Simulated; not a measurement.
# Rh4Sr2, PBE +U: a self-consistent calculation at fixed positions

Program: an electronic-structure code (development build), plane waves with its own PAW datasets. The cell matches entry 1523824 of the Crystallography Open Database, at 1.012 times its volume per atom.

## Input

Lengths are in Å, energies in eV and positions fractional. Keys for the starting density, mixing and convergence are left out.

```yaml
crystal:
  lattice:
    - [0.0, 3.862177, 3.862177]
    - [3.862177, 0.0, 3.862177]
    - [3.862177, 3.862177, 0.0]
  atoms:
    - { symbol: Rh, position: [0.625, 0.625, 0.625], spin: 1, spin_axis: [0.00462, -0.93074, 0.36564] }
    - { symbol: Rh, position: [0.125, 0.625, 0.625], spin: 1, spin_axis: [0.33152, -0.88756, -0.31988] }
    - { symbol: Rh, position: [0.625, 0.625, 0.125], spin: 1, spin_axis: [0.48465, -0.65549, -0.57919] }
    - { symbol: Rh, position: [0.625, 0.125, 0.625], spin: 1, spin_axis: [-0.6685, 0.60472, 0.43293] }
    - { symbol: Sr, position: [0.0, 0.0, 0.0] }
    - { symbol: Sr, position: [0.25, 0.25, 0.25] }
kpoints:
  mp_grid: { grid: [4, 4, 4], shift: [0.0, 0.0, 0.0] }
magnetization:
  noncollinear: true
  spin_orbit: false
scf:
  occupations: { method: methfessel_paxton, width: 0.1424 }
hamiltonian:
  pseudopotentials: { kind: paw }
  xc: pbe
  hubbard:
    projectors: all-electron-ortho-atomic
    sites: [{ species: Rh, l: d, u_eff: 2.34 }]
basis:
  ecutwfc: 420
```

## Result

- Free energy: -32695.8894 eV per cell, -5449.3149 eV per atom (its zero depends on the PAW datasets)
- Energy extrapolated to zero smearing: -32695.8917 eV per cell
- Valence electrons: 88
- k-points at the start of the run: 36
- Spin: spinor wavefunctions
- Total spin moment of the cell: about (0.0, -1.0, 0.0) μB

Electrons near each atom are the smooth valence density's integral over a sphere (radii in Å: Rh 1.40, Sr 1.40). The spheres may overlap, only waves up to 11 Å⁻¹ are summed, and the values aren't ionic charges. The spin moments are the program's own, under a smooth weight round each atom that overlaps its neighbours', so an atom can show some of a neighbour's spin and they needn't add up to the total.

| Atom | Electrons | Spin moment (x, y, z), μB |
|---|---|---|
| Rh 1 | 16.28 | 0.01, -0.21, 0.00 |
| Rh 2 | 16.28 | 0.01, -0.21, 0.00 |
| Rh 3 | 16.28 | 0.01, -0.21, 0.00 |
| Rh 4 | 16.28 | 0.01, -0.21, 0.00 |
| Sr 5 | 8.18 | 0.00, 0.00, 0.00 |
| Sr 6 | 8.18 | 0.00, 0.00, 0.00 |

Eigenvalues of the Hubbard occupation matrices (spin and orbital together):

- Rh 1 4d: 0.70 0.70 0.81 0.81 0.91 0.91 0.94 0.94 0.95 0.95
- Rh 2 4d: 0.70 0.70 0.81 0.81 0.91 0.91 0.94 0.94 0.95 0.95
- Rh 3 4d: 0.70 0.70 0.81 0.81 0.91 0.91 0.94 0.94 0.95 0.95
- Rh 4 4d: 0.70 0.70 0.81 0.81 0.91 0.91 0.94 0.94 0.95 0.95

Long-wave Fourier components of the smooth valence density, as its integral over the cell times exp(-iG·r), in electrons:

| h k l | d, Å | Re | Im |
|---|---|---|---|
| 1 1 1 | 4.460 | -12.7 | -12.7 |
| 0 0 1 | 4.460 | -12.7 | 12.7 |
| 0 1 0 | 4.460 | -12.7 | 12.7 |
| 1 0 0 | 4.460 | -12.7 | 12.7 |
| 1 1 2 | 2.731 | 8.02 | 0.00 |
| 1 2 1 | 2.731 | 8.02 | 0.00 |
| 1 -1 0 | 2.731 | 8.02 | 0.00 |
| 2 1 1 | 2.731 | 8.02 | 0.00 |
| 0 1 -1 | 2.731 | 8.02 | 0.00 |
| 1 0 -1 | 2.731 | 8.02 | 0.00 |
| 0 1 2 | 2.329 | 15.0 | 15.0 |
| 0 2 1 | 2.329 | 15.0 | 15.0 |
| 1 0 2 | 2.329 | 15.0 | 15.0 |
| 1 1 -1 | 2.329 | 15.0 | -15.0 |

This state isn't known to be the ground state.
